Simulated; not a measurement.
# I5Y2, a composed functional: a self-consistent calculation at fixed positions

Program: an electronic-structure code (development build), plane waves with its own PAW datasets. The cell is a crystal's, with a point defect. It was generated, and needn't be a real material.

## Input

Lengths are in Å, energies in eV and positions fractional. Keys for the starting density, mixing and convergence are left out.

```yaml
crystal:
  lattice:
    - [7.157227, 0.064289, 0.135292]
    - [-3.522938, 6.271489, -0.211757]
    - [-3.434276, 1.914362, 6.961028]
  atoms:
    - { symbol: I, position: [0.077018, 0.590329, 0.243015] }
    - { symbol: I, position: [0.432215, 0.25655, 0.254766] }
    - { symbol: I, position: [0.759337, 0.932991, 0.243703] }
    - { symbol: I, position: [0.934756, 0.410753, 0.76278] }
    - { symbol: I, position: [0.602262, 0.76782, 0.747892] }
    - { symbol: "Y", position: [0.166205, 0.829413, 0.502101] }
    - { symbol: "Y", position: [0.813225, 0.161781, 0.490825] }
kpoints:
  mp_grid: { grid: [3, 3, 3], shift: [0.0, 0.5, 0.5] }
magnetization:
  spin_polarized: false
scf:
  occupations: { method: fermi_dirac, width: 0.0255 }
  lower_state_search: "off"
hamiltonian:
  pseudopotentials: { kind: paw }
  xc: { exchange: r2scan, correlation: pbesol }
basis:
  ecutwfc: 500
```

## Result

- Free energy: -45431.8054 eV per cell, -6490.2579 eV per atom (its zero depends on the PAW datasets)
- Energy extrapolated to zero smearing: -45431.7970 eV per cell
- Valence electrons: 107
- k-points at the start of the run: 14
- Spin: not polarised

Electrons near each atom are the smooth valence density's integral over a sphere (radii in Å: I 1.40, Y 1.40). The spheres may overlap, only waves up to 11 Å⁻¹ are summed, and the values aren't ionic charges.

| Atom | Electrons |
|---|---|
| I 1 | 15.16 |
| I 2 | 15.17 |
| I 3 | 15.18 |
| I 4 | 15.16 |
| I 5 | 15.16 |
| Y 6 | 8.74 |
| Y 7 | 8.85 |

Long-wave Fourier components of the smooth valence density, as its integral over the cell times exp(-iG·r), in electrons:

| h k l | d, Å | Re | Im |
|---|---|---|---|
| 0 0 1 | 7.068 | -16.5 | -15.8 |
| 0 1 0 | 6.113 | -1.74 | 6.29 |
| 1 0 0 | 6.030 | 9.86 | 17.0 |
| 1 -1 -1 | 5.840 | 23.0 | 6.69 |
| 1 -1 0 | 5.463 | -17.1 | 12.9 |
| 1 0 -1 | 5.374 | 6.87 | -0.75 |
| 0 1 1 | 5.310 | -16.8 | -11.1 |
| 0 1 -1 | 4.149 | -0.83 | 9.81 |
| 1 0 1 | 4.069 | -14.8 | 1.08 |
| 1 -1 -2 | 3.917 | -1.07 | -10.1 |
| 1 1 0 | 3.651 | -16.5 | 15.1 |
| 1 -2 -1 | 3.591 | -18.8 | 8.73 |
| 1 -1 1 | 3.587 | -7.17 | -3.50 |
| 2 -1 -1 | 3.576 | -14.3 | -6.73 |

This state isn't known to be the ground state.
